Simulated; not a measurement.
# Cu, B3LYP: a self-consistent calculation at fixed positions

Program: an electronic-structure code (development build), plane waves with its own PAW datasets. The system is an isolated atom, molecule or cluster in a periodic box.

## Input

Lengths are in Å, energies in eV and positions fractional. Keys for the starting density, mixing and convergence are left out.

```yaml
crystal:
  lattice:
    - [9.216964, 0.0, 0.0]
    - [0.0, 8.881395, 0.0]
    - [0.0, 0.0, 8.832004]
  atoms:
    - { symbol: Cu, position: [0.5, 0.5, 0.5], spin: 1.0 }
kpoints:
  mp_grid: { grid: [1, 1, 1], shift: [0, 0, 0] }
magnetization:
  spin_polarized: true
scf:
  occupations: { method: fermi_dirac, width: 0.0503 }
hamiltonian:
  pseudopotentials: { kind: paw }
  xc: b3lyp
basis:
  ecutwfc: 420
```

## Result

- Free energy: -6629.5004 eV per cell, -6629.5004 eV per atom (its zero depends on the PAW datasets)
- Energy extrapolated to zero smearing: -6629.5004 eV per cell
- Valence electrons: 19
- k-points at the start of the run: 1
- Spin: collinear
- Total spin moment of the cell: about 1.0 μB

Electrons near each atom are the smooth valence density's integral over a sphere (radii in Å: Cu 1.40). The spheres may overlap, only waves up to 11 Å⁻¹ are summed, and the values aren't ionic charges. The spin moments are the program's own, from other spheres that don't overlap.

| Atom | Electrons | Spin moment, μB |
|---|---|---|
| Cu 1 | 17.93 | 0.99 |

Long-wave Fourier components of the smooth valence density, as its integral over the cell times exp(-iG·r), in electrons:

| h k l | d, Å | Re | Im |
|---|---|---|---|
| 1 0 0 | 9.217 | -18.4 | 0.00 |
| 0 1 0 | 8.881 | -18.3 | 0.00 |
| 0 0 1 | 8.832 | -18.3 | 0.00 |
| 1 1 0 | 6.395 | 17.7 | 0.00 |
| 1 -1 0 | 6.395 | 17.7 | 0.00 |
| 1 0 1 | 6.377 | 17.7 | 0.00 |
| 1 0 -1 | 6.377 | 17.7 | 0.00 |
| 0 1 1 | 6.263 | 17.7 | 0.00 |
| 0 1 -1 | 6.263 | 17.7 | 0.00 |
| 1 1 1 | 5.180 | -17.2 | 0.00 |
| 1 1 -1 | 5.180 | -17.2 | 0.00 |
| 1 -1 1 | 5.180 | -17.2 | 0.00 |
| 1 -1 -1 | 5.180 | -17.2 | 0.00 |
| 2 0 0 | 4.609 | 16.8 | 0.00 |

This state isn't known to be the ground state.
